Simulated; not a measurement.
# IrSrCu2, PBE: a self-consistent calculation at fixed positions

Program: an electronic-structure code (development build), plane waves with its own PAW datasets. The cell is a known structure type with other elements put in, at an estimated volume. It was generated, and needn't be a real material.

## Input

Lengths are in Å, energies in eV and positions fractional. Keys for the starting density, mixing and convergence are left out.

```yaml
crystal:
  lattice:
    - [2.106968, 3.649372, 0.0]
    - [-2.106968, 3.649372, 0.0]
    - [0.0, -2.432914, 5.237407]
  atoms:
    - { symbol: Ir, position: [0.5, 0.5, 0.5] }
    - { symbol: Sr, position: [0.0, 0.0, 0.0] }
    - { symbol: Cu, position: [0.1888, 0.1888, 0.5664] }
    - { symbol: Cu, position: [0.8112, 0.8112, 0.4336] }
kpoints:
  mp_grid: { grid: [5, 5, 4], shift: [0.5, 0.5, 0.0] }
magnetization:
  spin_polarized: false
scf:
  occupations: { method: fermi_dirac }
  lower_state_search: "off"
hamiltonian:
  pseudopotentials: { kind: paw }
  xc: pbe
basis:
  ecutwfc: 420
```

## Result

- Free energy: -28730.1761 eV per cell, -7182.5440 eV per atom (its zero depends on the PAW datasets)
- Energy extrapolated to zero smearing: -28730.1341 eV per cell
- Valence electrons: 65
- k-points at the start of the run: 33
- Spin: not polarised

Electrons near each atom are the smooth valence density's integral over a sphere (radii in Å: Ir 1.40, Sr 1.40, Cu 1.40). The spheres may overlap, only waves up to 11 Å⁻¹ are summed, and the values aren't ionic charges.

| Atom | Electrons |
|---|---|
| Ir 1 | 16.07 |
| Sr 2 | 7.95 |
| Cu 3 | 18.97 |
| Cu 4 | 18.97 |

Long-wave Fourier components of the smooth valence density, as its integral over the cell times exp(-iG·r), in electrons:

| h k l | d, Å | Re | Im |
|---|---|---|---|
| 0 0 1 | 5.237 | -38.4 | 0.00 |
| 1 0 0 | 3.555 | 5.67 | 0.00 |
| 1 1 -1 | 3.555 | 5.68 | 0.00 |
| 0 1 0 | 3.555 | 5.67 | 0.00 |
| 1 0 -1 | 3.310 | -5.70 | 0.00 |
| 0 1 -1 | 3.310 | -5.70 | 0.00 |
| 1 1 0 | 3.310 | -5.71 | 0.00 |
| 1 0 1 | 2.674 | 13.6 | 0.00 |
| 0 1 1 | 2.674 | 13.6 | 0.00 |
| 1 1 -2 | 2.674 | 13.6 | 0.00 |
| 0 0 2 | 2.619 | 30.4 | 0.00 |
| 1 0 -2 | 2.381 | 19.9 | 0.00 |
| 1 1 1 | 2.381 | 19.9 | 0.00 |
| 0 1 -2 | 2.381 | 19.9 | 0.00 |

This state isn't known to be the ground state.
